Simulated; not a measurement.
# Cs2Cu2Nd2S6, PBE: a self-consistent calculation at fixed positions

Program: an electronic-structure code (development build), plane waves with its own PAW datasets. The cell is a known structure type with other elements put in, then strained and with its atoms displaced. It was generated, and needn't be a real material.

## Input

Lengths are in Å, energies in eV and positions fractional. Keys for the starting density, mixing and convergence are left out.

```yaml
crystal:
  lattice:
    - [3.983041, 0.010095, -0.001671]
    - [1.972216, -7.668611, -0.051637]
    - [0.0043, -0.068372, -10.747206]
  atoms:
    - { symbol: Cs, position: [0.76486, 0.51219, 0.751628] }
    - { symbol: Cs, position: [0.261438, 0.483244, 0.249048] }
    - { symbol: Cu, position: [0.476108, 0.075945, 0.742654] }
    - { symbol: Cu, position: [0.543839, 0.937812, 0.250959] }
    - { symbol: Nd, position: [0.984704, 0.997843, 0.996485] }
    - { symbol: Nd, position: [0.004342, 0.001939, 0.506467] }
    - { symbol: S, position: [0.061172, 0.89361, 0.744598] }
    - { symbol: S, position: [0.942911, 0.111688, 0.247395] }
    - { symbol: S, position: [0.413105, 0.22771, 0.940528] }
    - { symbol: S, position: [0.611092, 0.764094, 0.438232] }
    - { symbol: S, position: [0.620788, 0.765185, 0.056455] }
    - { symbol: S, position: [0.390305, 0.235844, 0.553663] }
kpoints:
  mp_grid: { grid: [5, 3, 2], shift: [0.0, 0.0, 0.0] }
magnetization:
  spin_polarized: false
scf:
  occupations: { method: fermi_dirac }
  lower_state_search: "off"
hamiltonian:
  pseudopotentials: { kind: paw }
  xc: pbe
basis:
  ecutwfc: 420
```

## Result

- Free energy: -44679.3529 eV per cell, -3723.2794 eV per atom (its zero depends on the PAW datasets)
- Energy extrapolated to zero smearing: -44678.8501 eV per cell
- Valence electrons: 120
- k-points at the start of the run: 16
- Spin: not polarised

Electrons near each atom are the smooth valence density's integral over a sphere (radii in Å: Cs 1.40, Cu 1.40, Nd 1.40, S 1.32). The spheres may overlap, only waves up to 11 Å⁻¹ are summed, and the values aren't ionic charges.

| Atom | Electrons |
|---|---|
| Cs 1 | 6.69 |
| Cs 2 | 6.69 |
| Cu 3 | 18.51 |
| Cu 4 | 18.47 |
| Nd 5 | 11.55 |
| Nd 6 | 11.54 |
| S 7 | 5.37 |
| S 8 | 5.33 |
| S 9 | 5.34 |
| S 10 | 5.29 |
| S 11 | 5.31 |
| S 12 | 5.33 |

Long-wave Fourier components of the smooth valence density, as its integral over the cell times exp(-iG·r), in electrons:

| h k l | d, Å | Re | Im |
|---|---|---|---|
| 0 0 1 | 10.746 | -0.94 | 0.60 |
| 0 1 0 | 7.673 | 52.9 | -1.71 |
| 0 1 1 | 6.283 | 13.7 | 0.83 |
| 0 1 -1 | 6.207 | -15.1 | 0.39 |
| 0 0 2 | 5.373 | -20.8 | -1.72 |
| 0 1 2 | 4.428 | -6.72 | -0.34 |
| 0 1 -2 | 4.375 | -5.44 | 3.14 |
| 1 0 0 | 3.860 | -18.9 | 3.14 |
| 1 1 0 | 3.850 | -18.4 | 4.23 |
| 0 2 0 | 3.837 | 33.0 | -1.89 |
| 1 0 -1 | 3.636 | -3.33 | 1.11 |
| 1 0 1 | 3.630 | 4.49 | 2.43 |
| 1 1 1 | 3.630 | -3.53 | 2.20 |
| 0 2 1 | 3.628 | 19.1 | -0.66 |

This state isn't known to be the ground state.
